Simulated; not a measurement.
# InKRb2Zn6, a composed functional: a self-consistent calculation at fixed positions

Program: an electronic-structure code (development build), plane waves with its own PAW datasets. The cell is a known structure type with other elements put in, at an estimated volume. It was generated, and needn't be a real material.

## Input

Lengths are in Å, energies in eV and positions fractional. Keys for the starting density, mixing and convergence are left out.

```yaml
crystal:
  lattice:
    - [0.0, 6.694794, 0.0]
    - [6.694794, 0.0, 0.0]
    - [3.347397, 3.347397, -4.744342]
  atoms:
    - { symbol: In, position: [0.0, 0.0, 0.0] }
    - { symbol: K, position: [0.5, 0.5, 0.0] }
    - { symbol: Rb, position: [0.75, 0.25, 0.5] }
    - { symbol: Rb, position: [0.25, 0.75, 0.5] }
    - { symbol: Zn, position: [0.261, 0.807, 0.0] }
    - { symbol: Zn, position: [0.807, 0.739, 0.0] }
    - { symbol: Zn, position: [0.739, 0.193, 0.0] }
    - { symbol: Zn, position: [0.193, 0.261, 0.0] }
    - { symbol: Zn, position: [0.214, 0.214, 0.572] }
    - { symbol: Zn, position: [0.786, 0.786, 0.428] }
kpoints:
  mp_grid: { grid: [4, 4, 4], shift: [0.0, 0.0, 0.0] }
magnetization:
  spin_polarized: false
scf:
  occupations: { method: fermi_dirac, width: 0.033 }
  lower_state_search: "off"
hamiltonian:
  pseudopotentials: { kind: paw }
  xc: { exchange: { b88: 0.82, slater: 0.18 }, correlation: pbe }
basis:
  ecutwfc: 420
```

## Result

- Free energy: -33443.0894 eV per cell, -3344.3089 eV per atom (its zero depends on the PAW datasets)
- Energy extrapolated to zero smearing: -33443.0770 eV per cell
- Valence electrons: 112
- k-points at the start of the run: 14
- Spin: not polarised

Electrons near each atom are the smooth valence density's integral over a sphere (radii in Å: In 1.40, K 1.40, Rb 1.40, Zn 1.40). The spheres may overlap, only waves up to 11 Å⁻¹ are summed, and the values aren't ionic charges.

| Atom | Electrons |
|---|---|
| In 1 | 13.22 |
| K 2 | 8.23 |
| Rb 3 | 7.54 |
| Rb 4 | 7.54 |
| Zn 5 | 11.48 |
| Zn 6 | 11.48 |
| Zn 7 | 11.48 |
| Zn 8 | 11.48 |
| Zn 9 | 11.68 |
| Zn 10 | 11.68 |

Long-wave Fourier components of the smooth valence density, as its integral over the cell times exp(-iG·r), in electrons:

| h k l | d, Å | Re | Im |
|---|---|---|---|
| 0 1 0 | 5.470 | 14.2 | 0.00 |
| 0 1 1 | 5.470 | 14.2 | 0.00 |
| 1 0 0 | 5.470 | 14.2 | 0.00 |
| 1 0 1 | 5.470 | 14.2 | 0.00 |
| 0 0 1 | 4.744 | 26.8 | 0.00 |
| 1 1 1 | 4.734 | 23.7 | 0.00 |
| 1 -1 0 | 4.734 | 23.7 | 0.00 |
| 1 1 0 | 3.351 | 6.32 | 0.00 |
| 1 1 2 | 3.351 | 6.32 | 0.00 |
| 1 -1 1 | 3.351 | 6.32 | 0.00 |
| 1 -1 -1 | 3.351 | 6.32 | 0.00 |
| 0 2 1 | 3.347 | 9.93 | 0.00 |
| 2 0 1 | 3.347 | 9.93 | 0.00 |
| 0 1 2 | 2.860 | -3.26 | 0.00 |

This state isn't known to be the ground state.
